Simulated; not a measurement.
# KCd4P3, a composed functional: a self-consistent calculation at fixed positions

Program: an electronic-structure code (development build), plane waves with its own PAW datasets. The cell is strained, with displaced atoms. It was generated, and needn't be a real material.

## Input

Lengths are in Å, energies in eV and positions fractional. Keys for the starting density, mixing and convergence are left out.

```yaml
crystal:
  lattice:
    - [4.245671, 0.032929, 0.038437]
    - [-2.094318, 4.035676, -0.001043]
    - [-2.009201, 1.391104, 11.544014]
  atoms:
    - { symbol: K, position: [0.473296, 0.426748, 0.506887] }
    - { symbol: Cd, position: [0.084862, 0.83885, 0.268133] }
    - { symbol: Cd, position: [0.866491, 0.060575, 0.713864] }
    - { symbol: Cd, position: [0.219818, 0.689935, 0.899407] }
    - { symbol: Cd, position: [0.700668, 0.274847, 0.103736] }
    - { symbol: P, position: [0.247737, 0.812709, 0.667979] }
    - { symbol: P, position: [0.720568, 0.22529, 0.287497] }
    - { symbol: P, position: [0.964612, 0.914815, 0.037235] }
kpoints:
  mp_grid: { grid: [4, 3, 1], shift: [0, 0, 0] }
magnetization:
  spin_polarized: false
scf:
  occupations: { method: gaussian, width: 0.2543 }
hamiltonian:
  pseudopotentials: { kind: paw }
  xc: { exchange: pbesol, correlation: pbesol, exx: { coeff: 0.449 } }
basis:
  ecutwfc: 420
```

## Result

The hybrid ran on the mesh above. Its free energy and density were then corrected to a 5×5×2 mesh, by adding the change that a PBEsol run showed between the two meshes.

- Free energy: -36677.8218 eV per cell, -4584.7277 eV per atom (its zero depends on the PAW datasets)
- Valence electrons: 104
- k-points at the start of the run: 7
- Spin: not polarised

Electrons near each atom are the smooth valence density's integral over a sphere (radii in Å: K 1.40, Cd 1.40, P 1.39). The spheres may overlap, only waves up to 11 Å⁻¹ are summed, and the values aren't ionic charges.

| Atom | Electrons |
|---|---|
| K 1 | 7.86 |
| Cd 2 | 18.83 |
| Cd 3 | 18.81 |
| Cd 4 | 18.59 |
| Cd 5 | 19.05 |
| P 6 | 4.56 |
| P 7 | 4.92 |
| P 8 | 4.45 |

Long-wave Fourier components of the smooth valence density, as its integral over the cell times exp(-iG·r), in electrons:

| h k l | d, Å | Re | Im |
|---|---|---|---|
| 0 0 1 | 11.555 | 17.1 | -1.97 |
| 0 0 2 | 5.778 | -17.8 | -7.87 |
| 0 1 0 | 4.020 | 13.3 | 5.06 |
| 0 1 1 | 3.953 | -7.33 | 6.52 |
| 0 0 3 | 3.852 | 5.05 | 3.97 |
| 1 0 0 | 3.769 | 17.8 | 2.71 |
| 1 -1 -1 | 3.712 | 8.57 | -7.44 |
| 1 0 -1 | 3.680 | -0.70 | -1.00 |
| 1 -1 0 | 3.663 | -19.6 | -8.54 |
| 0 1 -1 | 3.658 | -0.10 | -0.95 |
| 0 1 2 | 3.512 | -55.2 | -15.6 |
| 1 0 1 | 3.493 | 6.63 | 1.00 |
| 1 -1 -2 | 3.418 | -1.18 | 3.16 |
| 1 -1 1 | 3.306 | -56.4 | 1.01 |

This state isn't known to be the ground state.
